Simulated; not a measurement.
# K2Yb2S4, r2SCAN: a self-consistent calculation at fixed positions

Program: an electronic-structure code (development build), plane waves with its own PAW datasets. The cell is strained, with displaced atoms. It was generated, and needn't be a real material.

## Input

Lengths are in Å, energies in eV and positions fractional. Keys for the starting density, mixing and convergence are left out.

```yaml
crystal:
  lattice:
    - [5.867818, 3.214704, -0.021722]
    - [-2.053578, 3.383819, -0.009507]
    - [1.944731, 1.044954, 7.323949]
  atoms:
    - { symbol: K, position: [0.980063, 0.872201, 0.013298] }
    - { symbol: K, position: [0.510316, 0.519137, 0.007435] }
    - { symbol: Yb, position: [0.01889, 0.450287, 0.497643] }
    - { symbol: Yb, position: [0.499153, 0.01989, 0.492355] }
    - { symbol: S, position: [0.249632, 0.440097, 0.740095] }
    - { symbol: S, position: [0.7605, 0.033465, 0.712665] }
    - { symbol: S, position: [0.234866, 0.018881, 0.275078] }
    - { symbol: S, position: [0.71421, 0.485834, 0.289962] }
kpoints:
  mp_grid: { grid: [3, 5, 3], shift: [0.5, 0.0, 0.0] }
magnetization:
  spin_polarized: false
scf:
  occupations: { method: fermi_dirac }
  lower_state_search: standard
hamiltonian:
  pseudopotentials: { kind: paw }
  xc: r2scan
total_charge: 1
basis:
  ecutwfc: 500
```

## Result

- Free energy: -34340.4504 eV per cell, -4292.5563 eV per atom (its zero depends on the PAW datasets)
- Energy extrapolated to zero smearing: -34340.2347 eV per cell
- Valence electrons: 89
- k-points at the start of the run: 23
- Spin: not polarised

Electrons near each atom are the smooth valence density's integral over a sphere (radii in Å: K 1.40, Yb 1.40, S 1.32). The spheres may overlap, only waves up to 11 Å⁻¹ are summed, and the values aren't ionic charges.

| Atom | Electrons |
|---|---|
| K 1 | 7.89 |
| K 2 | 7.88 |
| Yb 3 | 21.91 |
| Yb 4 | 21.91 |
| S 5 | 5.22 |
| S 6 | 5.26 |
| S 7 | 5.32 |
| S 8 | 5.34 |

Long-wave Fourier components of the smooth valence density, as its integral over the cell times exp(-iG·r), in electrons:

| h k l | d, Å | Re | Im |
|---|---|---|---|
| 0 0 1 | 7.331 | -32.0 | -2.34 |
| 1 0 0 | 6.407 | -0.51 | -1.33 |
| 1 0 1 | 5.695 | 0.19 | 4.08 |
| 1 0 -1 | 4.260 | 0.16 | 1.34 |
| 0 1 0 | 3.954 | -0.92 | -5.95 |
| 0 0 2 | 3.666 | 34.7 | 1.53 |
| 1 0 2 | 3.663 | 0.85 | -2.48 |
| 0 1 -1 | 3.488 | -4.09 | 13.5 |
| 0 1 1 | 3.473 | -1.27 | 12.2 |
| 1 -1 0 | 3.428 | -21.4 | 1.62 |
| 1 -1 1 | 3.311 | 30.2 | -7.70 |
| 1 1 0 | 3.305 | -24.7 | 1.89 |
| 2 0 1 | 3.301 | -23.3 | 2.77 |
| 2 0 0 | 3.204 | 32.5 | -4.68 |

This state isn't known to be the ground state.
